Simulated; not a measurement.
# Fe6Ge6Mg, a composed functional: a self-consistent calculation at fixed positions

Program: an electronic-structure code (development build), plane waves with its own PAW datasets. The cell matches entry 1535623 of the Crystallography Open Database, at 1.011 times its volume per atom.

## Input

Lengths are in Å, energies in eV and positions fractional. Keys for the starting density, mixing and convergence are left out.

```yaml
crystal:
  lattice:
    - [2.542534, 4.403797, 0.0]
    - [-2.542534, 4.403797, 0.0]
    - [0.0, 0.0, 8.073687]
  atoms:
    - { symbol: Fe, position: [0.5, 0.5, 0.2496] }
    - { symbol: Fe, position: [0.5, 0.0, 0.2496] }
    - { symbol: Fe, position: [0.0, 0.5, 0.2496] }
    - { symbol: Fe, position: [0.0, 0.5, 0.7504] }
    - { symbol: Fe, position: [0.5, 0.0, 0.7504] }
    - { symbol: Fe, position: [0.5, 0.5, 0.7504] }
    - { symbol: Ge, position: [0.3333, 0.3334, 0.0] }
    - { symbol: Ge, position: [0.6666, 0.6667, 0.0] }
    - { symbol: Mg, position: [0.0, 0.0, 0.0] }
    - { symbol: Ge, position: [0.0, 0.0, 0.3408] }
    - { symbol: Ge, position: [0.0, 0.0, 0.6592] }
    - { symbol: Ge, position: [0.3333, 0.3334, 0.5] }
    - { symbol: Ge, position: [0.6666, 0.6667, 0.5] }
kpoints:
  mp_grid: { grid: [4, 4, 3], shift: [0.0, 0.0, 0.0] }
magnetization:
  spin_polarized: false
scf:
  occupations: { method: cold, width: 0.014 }
  lower_state_search: "off"
hamiltonian:
  pseudopotentials: { kind: paw }
  xc: { exchange: r2scan, correlation: pbe }
basis:
  ecutwfc: 500
```

## Result

- Free energy: -54648.2518 eV per cell, -4203.7117 eV per atom (its zero depends on the PAW datasets)
- Energy extrapolated to zero smearing: -54648.2514 eV per cell
- Valence electrons: 190
- k-points at the start of the run: 14
- Spin: not polarised

Electrons near each atom are the smooth valence density's integral over a sphere (radii in Å: Fe 1.40, Ge 1.40, Mg 1.40). The spheres may overlap, only waves up to 11 Å⁻¹ are summed, and the values aren't ionic charges.

| Atom | Electrons |
|---|---|
| Fe 1 | 16.06 |
| Fe 2 | 16.06 |
| Fe 3 | 16.06 |
| Fe 4 | 16.06 |
| Fe 5 | 16.06 |
| Fe 6 | 16.06 |
| Ge 7 | 13.27 |
| Ge 8 | 13.27 |
| Mg 9 | 8.83 |
| Ge 10 | 13.07 |
| Ge 11 | 13.07 |
| Ge 12 | 13.23 |
| Ge 13 | 13.23 |

Long-wave Fourier components of the smooth valence density, as its integral over the cell times exp(-iG·r), in electrons:

| h k l | d, Å | Re | Im |
|---|---|---|---|
| 0 0 1 | 8.074 | -4.64 | 0.00 |
| 0 1 0 | 4.404 | -19.0 | 0.01 |
| 1 0 0 | 4.404 | -19.0 | -0.01 |
| 1 1 0 | 4.404 | -19.0 | 0.00 |
| 0 0 2 | 4.037 | -36.0 | 0.00 |
| 0 1 1 | 3.866 | -4.14 | 0.00 |
| 0 1 -1 | 3.866 | -4.14 | 0.00 |
| 1 0 1 | 3.866 | -4.14 | 0.00 |
| 1 0 -1 | 3.866 | -4.14 | 0.00 |
| 1 1 1 | 3.866 | -4.14 | 0.00 |
| 1 1 -1 | 3.866 | -4.14 | 0.00 |
| 0 1 2 | 2.976 | 2.60 | 0.01 |
| 0 1 -2 | 2.976 | 2.60 | 0.01 |
| 1 0 2 | 2.976 | 2.60 | -0.01 |

This state isn't known to be the ground state.
